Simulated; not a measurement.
# In3Y3Ge2Ni, HSE06: a self-consistent calculation at fixed positions

Program: an electronic-structure code (development build), plane waves with its own PAW datasets. The cell is a known structure type with other elements put in, at an estimated volume. It was generated, and needn't be a real material.

## Input

Lengths are in Å, energies in eV and positions fractional. Keys for the starting density, mixing and convergence are left out.

```yaml
crystal:
  lattice:
    - [7.456476, 0.0, 0.0]
    - [0.0, 7.456476, 0.0]
    - [0.0, 0.0, 4.460621]
  atoms:
    - { symbol: In, position: [0.2268, 0.0, 0.5] }
    - { symbol: In, position: [0.7732, 0.7732, 0.5] }
    - { symbol: In, position: [0.0, 0.2268, 0.5] }
    - { symbol: "Y", position: [0.5963, 0.0, 0.0] }
    - { symbol: "Y", position: [0.4037, 0.4037, 0.0] }
    - { symbol: "Y", position: [0.0, 0.5963, 0.0] }
    - { symbol: Ge, position: [0.33333, 0.66667, 0.5] }
    - { symbol: Ge, position: [0.66667, 0.33333, 0.5] }
    - { symbol: Ni, position: [0.0, 0.0, 0.0] }
kpoints:
  mp_grid: { grid: [1, 1, 2], shift: [0, 0, 0] }
magnetization:
  spin_polarized: false
scf:
  occupations: { method: fermi_dirac }
hamiltonian:
  pseudopotentials: { kind: paw }
  xc: hse06
basis:
  ecutwfc: 420
```

## Result

The hybrid ran on the mesh above. Its free energy and density were then corrected to a 3×3×4 mesh, by adding the change that a PBE run showed between the two meshes.

- Free energy: -42788.2937 eV per cell, -4754.2549 eV per atom (its zero depends on the PAW datasets)
- Valence electrons: 118
- k-points at the start of the run: 2
- Spin: not polarised

Electrons near each atom are the smooth valence density's integral over a sphere (radii in Å: In 1.40, Y 1.40, Ge 1.40, Ni 1.38). The spheres may overlap, only waves up to 11 Å⁻¹ are summed, and the values aren't ionic charges.

| Atom | Electrons |
|---|---|
| In 1 | 11.62 |
| In 2 | 11.47 |
| In 3 | 11.62 |
| Y 4 | 8.68 |
| Y 5 | 8.76 |
| Y 6 | 8.68 |
| Ge 7 | 12.78 |
| Ge 8 | 12.78 |
| Ni 9 | 17.41 |

Long-wave Fourier components of the smooth valence density, as its integral over the cell times exp(-iG·r), in electrons:

| h k l | d, Å | Re | Im |
|---|---|---|---|
| 0 1 0 | 7.457 | 13.2 | 0.02 |
| 1 0 0 | 7.457 | 13.2 | 0.02 |
| 1 1 0 | 5.272 | 23.3 | -0.91 |
| 1 -1 0 | 5.272 | 12.7 | 0.00 |
| 0 0 1 | 4.461 | -14.9 | 0.00 |
| 0 1 1 | 3.828 | 10.1 | 0.02 |
| 0 1 -1 | 3.828 | 10.1 | 0.02 |
| 1 0 1 | 3.828 | 10.1 | 0.02 |
| 1 0 -1 | 3.828 | 10.1 | 0.02 |
| 0 2 0 | 3.728 | 6.84 | -0.01 |
| 2 0 0 | 3.728 | 6.84 | -0.01 |
| 1 1 1 | 3.405 | -8.04 | 26.4 |
| 1 1 -1 | 3.405 | -8.04 | 26.4 |
| 1 -1 1 | 3.405 | 10.3 | 0.00 |

This state isn't known to be the ground state.
